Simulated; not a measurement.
# Cs4Cl4, a composed functional: a self-consistent calculation at fixed positions

Program: an electronic-structure code (development build), plane waves with its own PAW datasets. The cell is strained, with displaced atoms. It was generated, and needn't be a real material.

## Input

Lengths are in Å, energies in eV and positions fractional. Keys for the starting density, mixing and convergence are left out.

```yaml
crystal:
  lattice:
    - [-3.617399, 3.653367, 7.152087]
    - [3.639412, -3.601219, 7.13702]
    - [3.596297, 3.595184, 0.01854]
  atoms:
    - { symbol: Cs, position: [0.045318, 0.96529, 0.981726] }
    - { symbol: Cs, position: [0.007965, 0.539041, 0.3736] }
    - { symbol: Cs, position: [0.478559, 0.014959, 0.527856] }
    - { symbol: Cs, position: [0.543623, 0.532868, 0.907473] }
    - { symbol: Cl, position: [0.233888, 0.204838, 0.957818] }
    - { symbol: Cl, position: [0.292294, 0.675681, 0.574952] }
    - { symbol: Cl, position: [0.761065, 0.225742, 0.451536] }
    - { symbol: Cl, position: [0.750295, 0.737944, 0.004504] }
kpoints:
  mp_grid: { grid: [2, 2, 4], shift: [0.0, 0.0, 0.0] }
magnetization:
  spin_polarized: false
scf:
  occupations: { method: methfessel_paxton, width: 0.0738 }
  lower_state_search: "off"
hamiltonian:
  pseudopotentials: { kind: paw }
  xc: { exchange: r2scan, correlation: pbe }
basis:
  ecutwfc: 500
```

## Result

- Free energy: -27092.7882 eV per cell, -3386.5985 eV per atom (its zero depends on the PAW datasets)
- Energy extrapolated to zero smearing: -27092.7882 eV per cell
- Valence electrons: 64
- k-points at the start of the run: 12
- Spin: not polarised

Electrons near each atom are the smooth valence density's integral over a sphere (radii in Å: Cs 1.40, Cl 1.28). The spheres may overlap, only waves up to 11 Å⁻¹ are summed, and the values aren't ionic charges.

| Atom | Electrons |
|---|---|
| Cs 1 | 6.70 |
| Cs 2 | 6.71 |
| Cs 3 | 6.70 |
| Cs 4 | 6.76 |
| Cl 5 | 6.27 |
| Cl 6 | 6.30 |
| Cl 7 | 6.22 |
| Cl 8 | 6.28 |

Long-wave Fourier components of the smooth valence density, as its integral over the cell times exp(-iG·r), in electrons:

| h k l | d, Å | Re | Im |
|---|---|---|---|
| 1 0 0 | 8.346 | -0.59 | -1.12 |
| 0 1 0 | 8.323 | -0.47 | 3.78 |
| 1 1 0 | 7.144 | -0.09 | -3.06 |
| 1 -1 0 | 5.130 | 1.03 | -2.05 |
| 0 0 1 | 5.085 | 1.57 | 2.96 |
| 1 0 1 | 4.350 | 8.35 | -6.93 |
| 0 1 1 | 4.348 | -0.38 | 4.06 |
| 1 0 -1 | 4.335 | -1.25 | 7.57 |
| 0 1 -1 | 4.330 | 3.56 | 1.41 |
| 2 1 0 | 4.325 | -1.23 | 3.82 |
| 1 2 0 | 4.315 | -4.20 | -0.41 |
| 2 0 0 | 4.173 | -1.73 | -2.13 |
| 0 2 0 | 4.162 | 0.75 | -12.3 |
| 1 1 1 | 4.157 | 0.08 | -1.49 |

This state isn't known to be the ground state.
